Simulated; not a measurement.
# CuZr2Sb3, HSE06: a self-consistent calculation at fixed positions

Program: an electronic-structure code (development build), plane waves with its own PAW datasets. The cell is strained, with displaced atoms. It was generated, and needn't be a real material.

## Input

Lengths are in Å, energies in eV and positions fractional. Keys for the starting density, mixing and convergence are left out.

```yaml
crystal:
  lattice:
    - [4.098754, -0.042982, 0.041423]
    - [-0.042982, 4.028731, 0.085664]
    - [0.091427, 0.189074, 8.711835]
  atoms:
    - { symbol: Cu, position: [0.012996, 0.935389, 0.019725] }
    - { symbol: Zr, position: [0.992923, 0.475336, 0.737779] }
    - { symbol: Zr, position: [0.538666, 0.994076, 0.290326] }
    - { symbol: Sb, position: [0.478428, 0.537401, 0.010441] }
    - { symbol: Sb, position: [0.026784, 0.49466, 0.399096] }
    - { symbol: Sb, position: [0.468268, 0.98037, 0.638002] }
kpoints:
  mp_grid: { grid: [3, 3, 1], shift: [0, 0, 0] }
magnetization:
  spin_polarized: false
scf:
  occupations: { method: fermi_dirac, width: 0.0157 }
hamiltonian:
  pseudopotentials: { kind: paw }
  xc: hse06
basis:
  ecutwfc: 420
```

## Result

The hybrid ran on the mesh above. Its free energy and density were then corrected to a 5×5×2 mesh, by adding the change that a PBE run showed between the two meshes.

- Free energy: -34465.2294 eV per cell, -5744.2049 eV per atom (its zero depends on the PAW datasets)
- Valence electrons: 88
- k-points at the start of the run: 5
- Spin: not polarised

Electrons near each atom are the smooth valence density's integral over a sphere (radii in Å: Cu 1.40, Zr 1.40, Sb 1.40). The spheres may overlap, only waves up to 11 Å⁻¹ are summed, and the values aren't ionic charges.

| Atom | Electrons |
|---|---|
| Cu 1 | 18.42 |
| Zr 2 | 9.87 |
| Zr 3 | 9.84 |
| Sb 4 | 13.17 |
| Sb 5 | 13.21 |
| Sb 6 | 13.21 |

Long-wave Fourier components of the smooth valence density, as its integral over the cell times exp(-iG·r), in electrons:

| h k l | d, Å | Re | Im |
|---|---|---|---|
| 0 0 1 | 8.704 | 8.29 | -0.50 |
| 0 0 2 | 4.352 | 13.6 | -3.21 |
| 1 0 0 | 4.097 | 5.58 | -4.64 |
| 0 1 0 | 4.025 | 4.25 | 9.05 |
| 1 0 1 | 3.738 | 6.59 | -1.54 |
| 0 1 1 | 3.715 | 5.92 | 6.92 |
| 1 0 -1 | 3.677 | 3.29 | 0.79 |
| 0 1 -1 | 3.595 | 3.78 | 9.07 |
| 0 1 2 | 3.021 | 3.80 | -7.58 |
| 1 0 2 | 3.015 | 7.23 | 6.95 |
| 1 0 -2 | 2.952 | 10.0 | -14.6 |
| 1 -1 0 | 2.903 | -7.24 | -0.45 |
| 0 0 3 | 2.901 | 37.3 | -12.1 |
| 0 1 -2 | 2.893 | -1.56 | 23.1 |

This state isn't known to be the ground state.
